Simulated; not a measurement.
# LaIr3B2, LDA with spin-orbit coupling: a self-consistent calculation at fixed positions

Program: an electronic-structure code (development build), plane waves with its own PAW datasets. The cell matches entry 1510723 of the Crystallography Open Database, at 1.027 times its volume per atom.

## Input

Lengths are in Å, energies in eV and positions fractional. Keys for the starting density, mixing and convergence are left out.

```yaml
crystal:
  lattice:
    - [5.592691, 0.0, 0.0]
    - [-2.796345, 4.843414, 0.0]
    - [0.0, 0.0, 3.143934]
  atoms:
    - { symbol: La, position: [0.0, 0.0, 0.0] }
    - { symbol: Ir, position: [0.5, 0.0, 0.5] }
    - { symbol: Ir, position: [0.5, 0.5, 0.5] }
    - { symbol: Ir, position: [0.0, 0.5, 0.5] }
    - { symbol: B, position: [0.3333, 0.6667, 0.0] }
    - { symbol: B, position: [0.6666, 0.3333, 0.0] }
kpoints:
  mp_grid: { grid: [4, 4, 6], shift: [0.0, 0.0, 0.5] }
magnetization:
  noncollinear: true
  spin_orbit: true
scf:
  occupations: { method: fermi_dirac }
hamiltonian:
  pseudopotentials: { kind: paw_fr }
  xc: lda
basis:
  ecutwfc: 420
```

## Result

- Free energy: -41466.5002 eV per cell, -6911.0834 eV per atom (its zero depends on the PAW datasets)
- Energy extrapolated to zero smearing: -41466.4656 eV per cell
- Valence electrons: 68
- k-points at the start of the run: 21
- Spin: spinor wavefunctions, with every site's spin moment under 0.01 μB

Electrons near each atom are the smooth valence density's integral over a sphere (radii in Å: La 1.40, Ir 1.40, B 1.15). The spheres may overlap, only waves up to 11 Å⁻¹ are summed, and the values aren't ionic charges.

| Atom | Electrons |
|---|---|
| La 1 | 8.35 |
| Ir 2 | 16.23 |
| Ir 3 | 16.23 |
| Ir 4 | 16.23 |
| B 5 | 3.03 |
| B 6 | 3.03 |

Long-wave Fourier components of the smooth valence density, as its integral over the cell times exp(-iG·r), in electrons:

| h k l | d, Å | Re | Im |
|---|---|---|---|
| 0 1 0 | 4.843 | -8.66 | 0.00 |
| 1 0 0 | 4.843 | -8.66 | 0.00 |
| 1 -1 0 | 4.843 | -8.66 | 0.00 |
| 0 0 1 | 3.144 | -23.9 | 0.00 |
| 1 1 0 | 2.796 | -3.56 | 0.00 |
| 1 -2 0 | 2.796 | -3.56 | 0.00 |
| 2 -1 0 | 2.796 | -3.56 | 0.00 |
| 0 1 1 | 2.637 | 10.7 | 0.00 |
| 0 1 -1 | 2.637 | 10.7 | 0.00 |
| 1 0 1 | 2.637 | 10.7 | 0.00 |
| 1 0 -1 | 2.637 | 10.7 | 0.00 |
| 1 -1 1 | 2.637 | 10.7 | 0.00 |
| 1 -1 -1 | 2.637 | 10.7 | 0.00 |
| 0 2 0 | 2.422 | 24.7 | 0.00 |

This state isn't known to be the ground state.
